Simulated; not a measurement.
# O6CoReSr2, PBE +U: a self-consistent calculation at fixed positions

Program: an electronic-structure code (development build), plane waves with its own PAW datasets. The cell matches entry 4031263 of the Crystallography Open Database, at 1.018 times its volume per atom.

## Input

Lengths are in Å, energies in eV and positions fractional. Keys for the starting density, mixing and convergence are left out.

```yaml
crystal:
  lattice:
    - [-2.79863362, 2.79863362, 4.00021842]
    - [2.79863362, -2.79863362, 4.00021842]
    - [2.79863362, 2.79863362, -4.00021842]
  atoms:
    - { symbol: O, position: [0.2282, 0.2897, 0.5179] }
    - { symbol: O, position: [0.2897, 0.7718, 0.0615] }
    - { symbol: O, position: [0.7718, 0.7103, 0.4821] }
    - { symbol: O, position: [0.7103, 0.2282, 0.9385] }
    - { symbol: Co, position: [0.0, 0.0, 0.0], spin: 3.0 }
    - { symbol: Re, position: [0.5, 0.5, 0.0], spin: 2.0 }
    - { symbol: Sr, position: [0.75, 0.25, 0.5] }
    - { symbol: Sr, position: [0.25, 0.75, 0.5] }
    - { symbol: O, position: [0.2575, 0.2575, 0.0] }
    - { symbol: O, position: [0.7425, 0.7425, 0.0] }
kpoints:
  mp_grid: { grid: [4, 4, 5], shift: [0.0, 0.0, 0.5] }
magnetization:
  spin_polarized: true
scf:
  occupations: { method: fermi_dirac, width: 0.0117 }
hamiltonian:
  pseudopotentials: { kind: paw }
  xc: pbe
  hubbard:
    projectors: all-electron-ortho-atomic
    sites: [{ species: Co, l: d, u_eff: 2.85 }]
basis:
  ecutwfc: 420
```

## Result

- Free energy: -26492.0578 eV per cell, -2649.2058 eV per atom (its zero depends on the PAW datasets)
- Energy extrapolated to zero smearing: -26492.0572 eV per cell
- Valence electrons: 88
- k-points at the start of the run: 42
- Spin: collinear
- Total spin moment of the cell: about 2.0 μB

Electrons near each atom are the smooth valence density's integral over a sphere (radii in Å: O 0.95, Co 1.39, Re 1.40, Sr 1.40). The spheres may overlap, only waves up to 11 Å⁻¹ are summed, and the values aren't ionic charges. The spin moments are the program's own, from other spheres that don't overlap.

| Atom | Electrons | Spin moment, μB |
|---|---|---|
| O 1 | 5.74 | 0.02 |
| O 2 | 5.74 | 0.02 |
| O 3 | 5.74 | 0.02 |
| O 4 | 5.74 | 0.02 |
| Co 5 | 16.62 | 2.48 |
| Re 6 | 14.62 | -0.37 |
| Sr 7 | 8.03 | -0.01 |
| Sr 8 | 8.03 | -0.01 |
| O 9 | 5.73 | 0.01 |
| O 10 | 5.73 | 0.01 |

Eigenvalues of the Hubbard occupation matrices (spin up; spin down):

- Co 5 3d: 0.98 0.99 0.99 0.99 0.99; 0.12 0.13 0.17 0.97 0.97

Long-wave Fourier components of the smooth valence density, as its integral over the cell times exp(-iG·r), in electrons:

| h k l | d, Å | Re | Im |
|---|---|---|---|
| 0 1 0 | 4.586 | 1.83 | 0.00 |
| 0 1 -1 | 4.586 | 1.85 | 0.00 |
| 1 0 0 | 4.586 | 1.83 | 0.00 |
| 1 0 -1 | 4.586 | 1.83 | 0.00 |
| 1 1 -1 | 4.000 | 22.2 | 0.00 |
| 0 0 1 | 3.958 | 21.4 | 0.00 |
| 1 -1 0 | 3.958 | 21.4 | 0.00 |
| 0 2 -1 | 2.813 | 18.9 | 0.00 |
| 1 1 0 | 2.813 | 18.8 | 0.00 |
| 1 1 -2 | 2.813 | 18.9 | 0.00 |
| 2 0 -1 | 2.813 | 18.8 | 0.00 |
| 1 -1 1 | 2.799 | 20.7 | 0.00 |
| 1 -1 -1 | 2.799 | 20.7 | 0.00 |
| 1 2 -2 | 2.408 | 5.16 | 0.00 |

This state isn't known to be the ground state.
